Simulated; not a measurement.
# Eu3Mn3SiGa2, a composed functional: a self-consistent calculation at fixed positions

Program: an electronic-structure code (development build), plane waves with its own PAW datasets. The cell is disordered. It was generated, and needn't be a real material.

## Input

Lengths are in Å, energies in eV and positions fractional. Keys for the starting density, mixing and convergence are left out.

```yaml
crystal:
  lattice:
    - [6.177147, 0.222122, 1.250715]
    - [-0.023494, 5.147947, -0.027569]
    - [-0.841002, 0.945517, 6.437356]
  atoms:
    - { symbol: Eu, position: [0.440765, 0.927444, 0.498152] }
    - { symbol: Eu, position: [0.115431, 0.409718, 0.583513] }
    - { symbol: Eu, position: [0.665121, 0.509073, 0.858769] }
    - { symbol: Mn, position: [0.911067, 0.933213, 0.480732] }
    - { symbol: Mn, position: [0.322142, 0.625531, 0.169877] }
    - { symbol: Mn, position: [0.990376, 0.305484, 0.161481] }
    - { symbol: Si, position: [0.762717, 0.979584, 0.01866] }
    - { symbol: Ga, position: [0.343391, 0.101607, 0.915682] }
    - { symbol: Ga, position: [0.075461, 0.771432, 0.884187] }
kpoints:
  mp_grid: { grid: [3, 4, 3], shift: [0.5, 0.0, 0.0] }
magnetization:
  spin_polarized: false
scf:
  occupations: { method: methfessel_paxton, width: 0.1113 }
  lower_state_search: "off"
hamiltonian:
  pseudopotentials: { kind: paw }
  xc: { exchange: b88, correlation: pbe }
basis:
  ecutwfc: 420
```

## Result

- Free energy: -46299.4616 eV per cell, -5144.3846 eV per atom (its zero depends on the PAW datasets)
- Energy extrapolated to zero smearing: -46299.4684 eV per cell
- Valence electrons: 126
- k-points at the start of the run: 19
- Spin: not polarised

Electrons near each atom are the smooth valence density's integral over a sphere (radii in Å: Eu 1.40, Mn 1.40, Si 1.40, Ga 1.40). The spheres may overlap, only waves up to 11 Å⁻¹ are summed, and the values aren't ionic charges.

| Atom | Electrons |
|---|---|
| Eu 1 | 14.79 |
| Eu 2 | 14.87 |
| Eu 3 | 14.89 |
| Mn 4 | 14.13 |
| Mn 5 | 14.19 |
| Mn 6 | 14.15 |
| Si 7 | 3.19 |
| Ga 8 | 12.07 |
| Ga 9 | 12.25 |

Long-wave Fourier components of the smooth valence density, as its integral over the cell times exp(-iG·r), in electrons:

| h k l | d, Å | Re | Im |
|---|---|---|---|
| 0 0 1 | 6.480 | 4.30 | 6.64 |
| 1 0 0 | 6.288 | 13.5 | -18.8 |
| 0 1 0 | 5.097 | -1.42 | 6.52 |
| 1 0 1 | 4.681 | -9.73 | -5.70 |
| 1 0 -1 | 4.361 | -0.33 | 1.69 |
| 0 1 1 | 4.304 | -19.5 | -3.50 |
| 1 1 0 | 3.998 | -3.56 | -8.11 |
| 1 -1 0 | 3.922 | -7.75 | 8.15 |
| 0 1 -1 | 3.762 | -13.7 | -3.78 |
| 1 1 1 | 3.662 | 11.8 | -18.4 |
| 1 -1 -1 | 3.451 | -31.1 | -27.3 |
| 1 -1 1 | 3.267 | 30.3 | -12.9 |
| 0 0 2 | 3.240 | 20.3 | 2.53 |
| 1 1 -1 | 3.191 | 14.1 | 1.49 |

This state isn't known to be the ground state.
